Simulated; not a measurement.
# Sn4Bi2Si, PBEsol: a self-consistent calculation at fixed positions

Program: an electronic-structure code (development build), plane waves with its own PAW datasets. The cell is a known structure type with other elements put in, then strained and with its atoms displaced. It was generated, and needn't be a real material.

## Input

Lengths are in Å, energies in eV and positions fractional. Keys for the starting density, mixing and convergence are left out.

```yaml
crystal:
  lattice:
    - [4.138811, 0.072519, 0.128489]
    - [-2.006602, 3.378526, -0.119704]
    - [-1.656199, 0.906493, 12.482464]
  atoms:
    - { symbol: Sn, position: [0.300272, 0.668808, 0.878554] }
    - { symbol: Sn, position: [0.729648, 0.318351, 0.128016] }
    - { symbol: Bi, position: [0.383793, 0.588283, 0.289699] }
    - { symbol: Bi, position: [0.532628, 0.411716, 0.720576] }
    - { symbol: Si, position: [0.940981, 0.055314, 0.984306] }
    - { symbol: Sn, position: [0.097435, 0.788796, 0.394216] }
    - { symbol: Sn, position: [0.856742, 0.116341, 0.595674] }
kpoints:
  mp_grid: { grid: [5, 5, 2], shift: [0.5, 0.5, 0.5] }
magnetization:
  spin_polarized: false
scf:
  occupations: { method: fermi_dirac }
  lower_state_search: "off"
hamiltonian:
  pseudopotentials: { kind: paw }
  xc: pbesol
basis:
  ecutwfc: 420
```

## Result

- Free energy: -48899.9043 eV per cell, -6985.7006 eV per atom (its zero depends on the PAW datasets)
- Energy extrapolated to zero smearing: -48899.8549 eV per cell
- Valence electrons: 90
- k-points at the start of the run: 25
- Spin: not polarised

Electrons near each atom are the smooth valence density's integral over a sphere (radii in Å: Sn 1.40, Bi 1.40, Si 1.40). The spheres may overlap, only waves up to 11 Å⁻¹ are summed, and the values aren't ionic charges.

| Atom | Electrons |
|---|---|
| Sn 1 | 12.41 |
| Sn 2 | 12.22 |
| Bi 3 | 13.29 |
| Bi 4 | 13.08 |
| Si 5 | 3.33 |
| Sn 6 | 12.59 |
| Sn 7 | 12.30 |

Long-wave Fourier components of the smooth valence density, as its integral over the cell times exp(-iG·r), in electrons:

| h k l | d, Å | Re | Im |
|---|---|---|---|
| 0 0 1 | 12.542 | -5.10 | -0.51 |
| 0 0 2 | 6.271 | -12.6 | 2.52 |
| 0 0 3 | 4.181 | 6.80 | 0.92 |
| 1 0 0 | 3.590 | -5.26 | -1.42 |
| 1 0 -1 | 3.506 | -6.13 | 4.55 |
| 1 -1 0 | 3.462 | -7.44 | 5.96 |
| 1 -1 -1 | 3.440 | -3.50 | -6.34 |
| 0 1 0 | 3.408 | -13.1 | 1.89 |
| 1 0 1 | 3.400 | -11.1 | -4.56 |
| 0 1 1 | 3.337 | -1.70 | -0.54 |
| 1 -1 1 | 3.244 | -11.2 | 7.30 |
| 0 1 -1 | 3.242 | -14.6 | -4.62 |
| 1 0 -2 | 3.197 | -13.0 | 3.88 |
| 1 -1 -2 | 3.189 | -6.55 | 2.71 |

This state isn't known to be the ground state.
